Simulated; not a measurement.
# Ca2C2O6, PBE: a self-consistent calculation at fixed positions

Program: an electronic-structure code (development build), plane waves with its own PAW datasets. The cell matches entry 9000968 of the Crystallography Open Database, at 1.003 times its volume per atom.

## Input

Lengths are in Å, energies in eV and positions fractional. Keys for the starting density, mixing and convergence are left out.

```yaml
crystal:
  lattice:
    - [2.491706, 4.315757, 0.0]
    - [-2.491706, 4.315757, 0.0]
    - [-2.491706, 1.438582, 5.79096]
  atoms:
    - { symbol: Ca, position: [0.0, 0.0, 0.0] }
    - { symbol: Ca, position: [0.5, 0.0, 0.5] }
    - { symbol: C, position: [0.25, 0.5, 0.75] }
    - { symbol: C, position: [0.75, 0.5, 0.25] }
    - { symbol: O, position: [0.5047, 0.2453, 0.75] }
    - { symbol: O, position: [0.25, 0.7547, 0.75] }
    - { symbol: O, position: [0.9953, 0.5, 0.75] }
    - { symbol: O, position: [0.4953, 0.7547, 0.25] }
    - { symbol: O, position: [0.75, 0.2453, 0.25] }
    - { symbol: O, position: [0.0047, 0.5, 0.25] }
kpoints:
  mp_grid: { grid: [4, 5, 3], shift: [0.0, 0.0, 0.0] }
magnetization:
  spin_polarized: false
scf:
  occupations: { method: fermi_dirac }
  lower_state_search: "off"
hamiltonian:
  pseudopotentials: { kind: paw }
  xc: pbe
basis:
  ecutwfc: 420
```

## Result

- Free energy: -7548.0253 eV per cell, -754.8025 eV per atom (its zero depends on the PAW datasets)
- Energy extrapolated to zero smearing: -7548.0253 eV per cell
- Valence electrons: 64
- k-points at the start of the run: 31
- Spin: not polarised

Electrons near each atom are the smooth valence density's integral over a sphere (radii in Å: Ca 1.40, C 1.06, O 0.95). The spheres may overlap, only waves up to 11 Å⁻¹ are summed, and the values aren't ionic charges.

| Atom | Electrons |
|---|---|
| Ca 1 | 8.50 |
| Ca 2 | 8.50 |
| C 3 | 6.18 |
| C 4 | 6.18 |
| O 5 | 6.01 |
| O 6 | 6.01 |
| O 7 | 6.01 |
| O 8 | 6.01 |
| O 9 | 6.01 |
| O 10 | 6.01 |

Long-wave Fourier components of the smooth valence density, as its integral over the cell times exp(-iG·r), in electrons:

| h k l | d, Å | Re | Im |
|---|---|---|---|
| 1 0 -1 | 3.865 | -1.14 | 0.00 |
| 1 1 1 | 3.865 | -1.14 | 0.00 |
| 0 1 0 | 3.865 | -1.14 | 0.00 |
| 1 0 1 | 3.061 | 24.1 | 0.00 |
| 1 1 -1 | 3.061 | 24.1 | 0.00 |
| 0 1 2 | 3.061 | 24.1 | 0.00 |
| 0 0 2 | 2.896 | -19.5 | 0.00 |
| 2 1 0 | 2.492 | 4.29 | 0.00 |
| 1 2 1 | 2.492 | 4.29 | 0.00 |
| 1 -1 -1 | 2.492 | 4.29 | 0.00 |
| 1 2 0 | 2.289 | 14.8 | 0.00 |
| 2 1 1 | 2.289 | 14.8 | 0.00 |
| 2 1 -1 | 2.289 | -14.8 | 0.00 |
| 1 2 2 | 2.289 | -14.8 | 0.00 |

This state isn't known to be the ground state.
